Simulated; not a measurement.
# DyPd3, PBE: a self-consistent calculation at fixed positions

Program: an electronic-structure code (development build), plane waves with its own PAW datasets. The cell matches entry 1527347 of the Crystallography Open Database, at 1.017 times its volume per atom.

## Input

Lengths are in Å, energies in eV and positions fractional. Keys for the starting density, mixing and convergence are left out.

```yaml
crystal:
  lattice:
    - [4.08848664, 0.0, 0.0]
    - [0.0, 4.08848664, 0.0]
    - [0.0, 0.0, 4.08848664]
  atoms:
    - { symbol: Dy, position: [0.0, 0.0, 0.0] }
    - { symbol: Pd, position: [0.0, 0.5, 0.5] }
    - { symbol: Pd, position: [0.5, 0.0, 0.5] }
    - { symbol: Pd, position: [0.5, 0.5, 0.0] }
kpoints:
  mp_grid: { grid: [5, 5, 5], shift: [0.5, 0.5, 0.5] }
magnetization:
  spin_polarized: true
scf:
  occupations: { method: methfessel_paxton, width: 0.2105 }
hamiltonian:
  pseudopotentials: { kind: paw }
  xc: pbe
basis:
  ecutwfc: 420
```

## Result

- Free energy: -31526.9439 eV per cell, -7881.7360 eV per atom (its zero depends on the PAW datasets)
- Energy extrapolated to zero smearing: -31526.9331 eV per cell
- Valence electrons: 74
- k-points at the start of the run: 63 (the crystal's symmetry wasn't imposed)
- Spin: collinear
- Total spin moment of the cell: about 4.9 μB

Electrons near each atom are the smooth valence density's integral over a sphere (radii in Å: Dy 1.40, Pd 1.40). The spheres may overlap, only waves up to 11 Å⁻¹ are summed, and the values aren't ionic charges. The spin moments are the program's own, from other spheres that don't overlap.

| Atom | Electrons | Spin moment, μB |
|---|---|---|
| Dy 1 | 17.98 | 4.81 |
| Pd 2 | 17.35 | 0.02 |
| Pd 3 | 17.35 | 0.02 |
| Pd 4 | 17.35 | 0.02 |

Long-wave Fourier components of the smooth valence density, as its integral over the cell times exp(-iG·r), in electrons:

| h k l | d, Å | Re | Im |
|---|---|---|---|
| 0 0 1 | 4.088 | 0.96 | 0.00 |
| 0 1 0 | 4.088 | 0.96 | 0.00 |
| 1 0 0 | 4.088 | 0.96 | 0.00 |
| 0 1 1 | 2.891 | 0.90 | 0.00 |
| 0 1 -1 | 2.891 | 0.90 | 0.00 |
| 1 0 1 | 2.891 | 0.90 | 0.00 |
| 1 0 -1 | 2.891 | 0.90 | 0.00 |
| 1 1 0 | 2.891 | 0.90 | 0.00 |
| 1 -1 0 | 2.891 | 0.90 | 0.00 |
| 1 1 1 | 2.361 | 37.9 | 0.00 |
| 1 1 -1 | 2.361 | 37.9 | 0.00 |
| 1 -1 1 | 2.361 | 37.9 | 0.00 |
| 1 -1 -1 | 2.361 | 37.9 | 0.00 |
| 0 0 2 | 2.044 | 31.7 | 0.00 |

This state isn't known to be the ground state. An open f shell has many self-consistent states, and a run often ends in a higher one.
